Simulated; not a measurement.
# V2O4, PBE +U: a self-consistent calculation at fixed positions

Program: an electronic-structure code (development build), plane waves with its own PAW datasets. The cell is a known structure type with other elements put in, at an estimated volume. It was generated, and needn't be a real material.

## Input

Lengths are in Å, energies in eV and positions fractional. Keys for the starting density, mixing and convergence are left out.

```yaml
crystal:
  lattice:
    - [4.57442343, 0.0, 0.0]
    - [0.0, 4.57442343, 0.0]
    - [0.0, 0.0, 3.00700491]
  atoms:
    - { symbol: V, position: [0.0, 0.0, 0.0], spin: 1.0 }
    - { symbol: V, position: [0.5, 0.5, 0.5], spin: 1.0 }
    - { symbol: O, position: [0.304, 0.304, 0.0] }
    - { symbol: O, position: [0.696, 0.696, 0.0] }
    - { symbol: O, position: [0.804, 0.196, 0.5] }
    - { symbol: O, position: [0.196, 0.804, 0.5] }
kpoints:
  mp_grid: { grid: [4, 4, 6], shift: [0.0, 0.0, 0.0] }
magnetization:
  spin_polarized: true
scf:
  occupations: { method: gaussian, width: 0.0131 }
hamiltonian:
  pseudopotentials: { kind: paw }
  xc: pbe
  hubbard:
    projectors: all-electron-ortho-atomic
    sites: [{ species: V, l: d, u_eff: 3.67 }]
basis:
  ecutwfc: 420
```

## Result

- Free energy: -8092.2716 eV per cell, -1348.7119 eV per atom (its zero depends on the PAW datasets)
- Energy extrapolated to zero smearing: -8092.2716 eV per cell
- Valence electrons: 50
- k-points at the start of the run: 24
- Spin: collinear
- Total spin moment of the cell: about 2.0 μB

Electrons near each atom are the smooth valence density's integral over a sphere (radii in Å: V 1.40, O 0.95). The spheres may overlap, only waves up to 11 Å⁻¹ are summed, and the values aren't ionic charges. The spin moments are the program's own, from other spheres that don't overlap.

| Atom | Electrons | Spin moment, μB |
|---|---|---|
| V 1 | 12.91 | 0.90 |
| V 2 | 12.91 | 0.90 |
| O 3 | 5.73 | -0.07 |
| O 4 | 5.73 | -0.07 |
| O 5 | 5.73 | -0.07 |
| O 6 | 5.73 | -0.07 |

Long-wave Fourier components of the smooth valence density, as its integral over the cell times exp(-iG·r), in electrons:

| h k l | d, Å | Re | Im |
|---|---|---|---|
| 1 1 0 | 3.235 | 19.1 | 0.00 |
| 1 -1 0 | 3.235 | 19.1 | 0.00 |
| 0 1 1 | 2.513 | 8.89 | 0.00 |
| 0 1 -1 | 2.513 | 8.89 | 0.00 |
| 1 0 1 | 2.513 | 8.89 | 0.00 |
| 1 0 -1 | 2.513 | 8.89 | 0.00 |
| 0 2 0 | 2.287 | 1.98 | 0.00 |
| 2 0 0 | 2.287 | 1.98 | 0.00 |
| 1 1 1 | 2.202 | -12.1 | 0.00 |
| 1 1 -1 | 2.202 | -12.1 | 0.00 |
| 1 -1 1 | 2.202 | 12.1 | 0.00 |
| 1 -1 -1 | 2.202 | 12.1 | 0.00 |
| 1 2 0 | 2.046 | 7.58 | 0.00 |
| 1 -2 0 | 2.046 | -7.58 | 0.00 |

This state isn't known to be the ground state.
